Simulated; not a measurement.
# Os5Ca, PBE with spin-orbit coupling: a self-consistent calculation at fixed positions

Program: an electronic-structure code (development build), plane waves with its own PAW datasets. The cell is a known structure type with other elements put in, at an estimated volume. It was generated, and needn't be a real material.

## Input

Lengths are in Å, energies in eV and positions fractional. Keys for the starting density, mixing and convergence are left out.

```yaml
crystal:
  lattice:
    - [5.2370733, 0.0, 0.0]
    - [-2.61853715, 4.53544118, 0.0]
    - [0.0, 0.0, 4.19201636]
  atoms:
    - { symbol: Os, position: [0.5, 0.0, 0.5], spin: 2, spin_axis: [1.0, 0.0, 0.0] }
    - { symbol: Os, position: [0.5, 0.5, 0.5], spin: 2, spin_axis: [1.0, 0.0, 0.0] }
    - { symbol: Os, position: [0.0, 0.5, 0.5], spin: 2, spin_axis: [1.0, 0.0, 0.0] }
    - { symbol: Os, position: [0.3333, 0.6667, 0.0], spin: 2, spin_axis: [1.0, 0.0, 0.0] }
    - { symbol: Os, position: [0.6666, 0.3333, 0.0], spin: 2, spin_axis: [1.0, 0.0, 0.0] }
    - { symbol: Ca, position: [0.0, 0.0, 0.0] }
kpoints:
  mp_grid: { grid: [4, 4, 4], shift: [0.0, 0.0, 0.0] }
magnetization:
  noncollinear: true
  spin_orbit: true
scf:
  occupations: { method: fermi_dirac, width: 0.0149 }
hamiltonian:
  pseudopotentials: { kind: paw_fr }
  xc: pbe
basis:
  ecutwfc: 420
```

## Result

- Free energy: -58883.1080 eV per cell, -9813.8513 eV per atom (its zero depends on the PAW datasets)
- Energy extrapolated to zero smearing: -58883.1033 eV per cell
- Valence electrons: 90
- k-points at the start of the run: 24
- Spin: spinor wavefunctions
- Total spin moment of the cell: about (0.6, 0.0, 0.0) μB

Electrons near each atom are the smooth valence density's integral over a sphere (radii in Å: Os 1.40, Ca 1.40). The spheres may overlap, only waves up to 11 Å⁻¹ are summed, and the values aren't ionic charges. The spin moments are the program's own, under a smooth weight round each atom that overlaps its neighbours', so an atom can show some of a neighbour's spin and they needn't add up to the total.

| Atom | Electrons | Spin moment (x, y, z), μB |
|---|---|---|
| Os 1 | 15.23 | 0.03, 0.00, 0.00 |
| Os 2 | 15.23 | 0.01, 0.01, 0.00 |
| Os 3 | 15.23 | 0.01, -0.01, 0.00 |
| Os 4 | 15.14 | 0.21, 0.00, 0.00 |
| Os 5 | 15.14 | 0.21, 0.00, 0.00 |
| Ca 6 | 8.66 | 0.01, 0.00, 0.00 |

Long-wave Fourier components of the smooth valence density, as its integral over the cell times exp(-iG·r), in electrons:

| h k l | d, Å | Re | Im |
|---|---|---|---|
| 0 1 0 | 4.535 | -17.1 | 0.00 |
| 1 0 0 | 4.535 | -17.1 | 0.00 |
| 1 -1 0 | 4.535 | -17.1 | 0.00 |
| 0 0 1 | 4.192 | -4.64 | 0.00 |
| 0 1 1 | 3.079 | 5.73 | 0.00 |
| 0 1 -1 | 3.079 | 5.73 | 0.00 |
| 1 0 1 | 3.079 | 5.72 | 0.00 |
| 1 0 -1 | 3.079 | 5.72 | 0.00 |
| 1 -1 1 | 3.079 | 5.72 | 0.00 |
| 1 -1 -1 | 3.079 | 5.72 | 0.00 |
| 1 1 0 | 2.619 | 12.6 | 0.00 |
| 1 -2 0 | 2.619 | 12.6 | 0.00 |
| 2 -1 0 | 2.619 | 12.6 | 0.01 |
| 0 2 0 | 2.268 | 16.8 | 0.00 |

This state isn't known to be the ground state.
